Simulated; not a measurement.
# Ga2Co6Er6, PBE: a self-consistent calculation at fixed positions

Program: an electronic-structure code (development build), plane waves with its own PAW datasets. The cell is a known structure type with other elements put in, at an estimated volume. It was generated, and needn't be a real material.

## Input

Lengths are in Å, energies in eV and positions fractional. Keys for the starting density, mixing and convergence are left out.

```yaml
crystal:
  lattice:
    - [4.090202, 0.0, 0.0]
    - [2.045101, -5.045381, 0.0]
    - [0.0, 0.0, -12.985244]
  atoms:
    - { symbol: Ga, position: [0.0, 0.0, 0.0] }
    - { symbol: Ga, position: [0.0, 0.0, 0.5] }
    - { symbol: Co, position: [0.6912, 0.6176, 0.75] }
    - { symbol: Co, position: [0.3088, 0.3824, 0.25] }
    - { symbol: Er, position: [0.0017, 0.9966, 0.75] }
    - { symbol: Er, position: [0.9983, 0.0034, 0.25] }
    - { symbol: Co, position: [0.5714, 0.8572, 0.9114] }
    - { symbol: Co, position: [0.4286, 0.1428, 0.4114] }
    - { symbol: Co, position: [0.4286, 0.1428, 0.0886] }
    - { symbol: Co, position: [0.5714, 0.8572, 0.5886] }
    - { symbol: Er, position: [0.289, 0.422, 0.8959] }
    - { symbol: Er, position: [0.711, 0.578, 0.3959] }
    - { symbol: Er, position: [0.711, 0.578, 0.1041] }
    - { symbol: Er, position: [0.289, 0.422, 0.6041] }
kpoints:
  mp_grid: { grid: [5, 4, 2], shift: [0.0, 0.5, 0.5] }
magnetization:
  spin_polarized: false
scf:
  occupations: { method: methfessel_paxton, width: 0.0256 }
  lower_state_search: "off"
hamiltonian:
  pseudopotentials: { kind: paw }
  xc: pbe
basis:
  ecutwfc: 420
```

## Result

- Free energy: -110840.4503 eV per cell, -7917.1750 eV per atom (its zero depends on the PAW datasets)
- Energy extrapolated to zero smearing: -110840.4516 eV per cell
- Valence electrons: 260
- k-points at the start of the run: 10
- Spin: not polarised

Electrons near each atom are the smooth valence density's integral over a sphere (radii in Å: Ga 1.40, Co 1.39, Er 1.40). The spheres may overlap, only waves up to 11 Å⁻¹ are summed, and the values aren't ionic charges.

| Atom | Electrons |
|---|---|
| Ga 1 | 12.28 |
| Ga 2 | 12.28 |
| Co 3 | 16.65 |
| Co 4 | 16.65 |
| Er 5 | 20.07 |
| Er 6 | 20.07 |
| Co 7 | 16.73 |
| Co 8 | 16.73 |
| Co 9 | 16.73 |
| Co 10 | 16.73 |
| Er 11 | 20.06 |
| Er 12 | 20.06 |
| Er 13 | 20.06 |
| Er 14 | 20.06 |

Long-wave Fourier components of the smooth valence density, as its integral over the cell times exp(-iG·r), in electrons:

| h k l | d, Å | Re | Im |
|---|---|---|---|
| 0 0 2 | 6.493 | 1.03 | 0.00 |
| 0 1 0 | 5.045 | 9.58 | 0.00 |
| 0 1 1 | 4.703 | -25.0 | 0.00 |
| 0 1 -1 | 4.703 | 25.0 | 0.00 |
| 0 1 2 | 3.984 | 8.13 | 0.00 |
| 0 1 -2 | 3.984 | 8.13 | 0.00 |
| 1 0 0 | 3.791 | -23.1 | 0.00 |
| 1 1 0 | 3.791 | -23.1 | 0.00 |
| 1 0 1 | 3.639 | 0.37 | 0.00 |
| 1 0 -1 | 3.639 | -0.37 | 0.00 |
| 1 1 1 | 3.639 | -0.37 | 0.00 |
| 1 1 -1 | 3.639 | 0.37 | 0.00 |
| 0 1 3 | 3.285 | 4.13 | 0.00 |
| 0 1 -3 | 3.285 | -4.13 | 0.00 |

This state isn't known to be the ground state.
